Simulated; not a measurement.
# Pd6Sn2, r2SCAN: a self-consistent calculation at fixed positions

Program: an electronic-structure code (development build), plane waves with its own PAW datasets. The cell is disordered. It was generated, and needn't be a real material.

## Input

Lengths are in Å, energies in eV and positions fractional. Keys for the starting density, mixing and convergence are left out.

```yaml
crystal:
  lattice:
    - [4.580707, -0.945408, 0.498385]
    - [-0.257308, 5.602242, 0.312439]
    - [-0.46447, -0.926245, 4.857698]
  atoms:
    - { symbol: Pd, position: [0.154913, 0.257977, 0.516491] }
    - { symbol: Pd, position: [0.180619, 0.816281, 0.892183] }
    - { symbol: Pd, position: [0.717305, 0.517176, 0.702692] }
    - { symbol: Pd, position: [0.639075, 0.049187, 0.66186] }
    - { symbol: Pd, position: [0.681167, 0.854849, 0.090774] }
    - { symbol: Pd, position: [0.584503, 0.41181, 0.2021] }
    - { symbol: Sn, position: [0.085874, 0.763233, 0.388686] }
    - { symbol: Sn, position: [0.064159, 0.309927, 0.027898] }
kpoints:
  mp_grid: { grid: [4, 4, 4], shift: [0.5, 0.0, 0.0] }
magnetization:
  spin_polarized: false
scf:
  occupations: { method: gaussian, width: 0.1311 }
  lower_state_search: "off"
hamiltonian:
  pseudopotentials: { kind: paw }
  xc: r2scan
basis:
  ecutwfc: 500
```

## Result

- Free energy: -53991.5570 eV per cell, -6748.9446 eV per atom (its zero depends on the PAW datasets)
- Energy extrapolated to zero smearing: -53991.5427 eV per cell
- Valence electrons: 136
- k-points at the start of the run: 32
- Spin: not polarised

Electrons near each atom are the smooth valence density's integral over a sphere (radii in Å: Pd 1.40, Sn 1.40). The spheres may overlap, only waves up to 11 Å⁻¹ are summed, and the values aren't ionic charges.

| Atom | Electrons |
|---|---|
| Pd 1 | 17.60 |
| Pd 2 | 17.69 |
| Pd 3 | 17.64 |
| Pd 4 | 17.49 |
| Pd 5 | 17.63 |
| Pd 6 | 17.65 |
| Sn 7 | 12.53 |
| Sn 8 | 12.57 |

Long-wave Fourier components of the smooth valence density, as the integral over the cell of the density times exp(-iG·r), in electrons:

| h k l | d, Å | Re | Im |
|---|---|---|---|
| 0 1 0 | 5.415 | -2.09 | 0.51 |
| 0 0 1 | 4.926 | 4.00 | 6.78 |
| 1 0 0 | 4.566 | 2.13 | 11.5 |
| 1 -1 0 | 3.982 | 3.29 | -6.83 |
| 0 1 -1 | 3.881 | 2.27 | 7.63 |
| 0 1 1 | 3.445 | 0.84 | 22.6 |
| 1 0 1 | 3.383 | -6.48 | 6.07 |
| 1 0 -1 | 3.315 | -0.32 | 2.63 |
| 1 -1 1 | 3.270 | 0.58 | -9.87 |
| 1 1 0 | 3.146 | -2.36 | -3.04 |
| 1 -1 -1 | 2.949 | -4.47 | 19.7 |
| 1 1 -1 | 2.720 | -1.43 | -0.87 |
| 0 2 0 | 2.708 | -9.31 | 26.6 |
| 1 -2 0 | 2.614 | -33.2 | 35.3 |

This state isn't known to be the ground state.
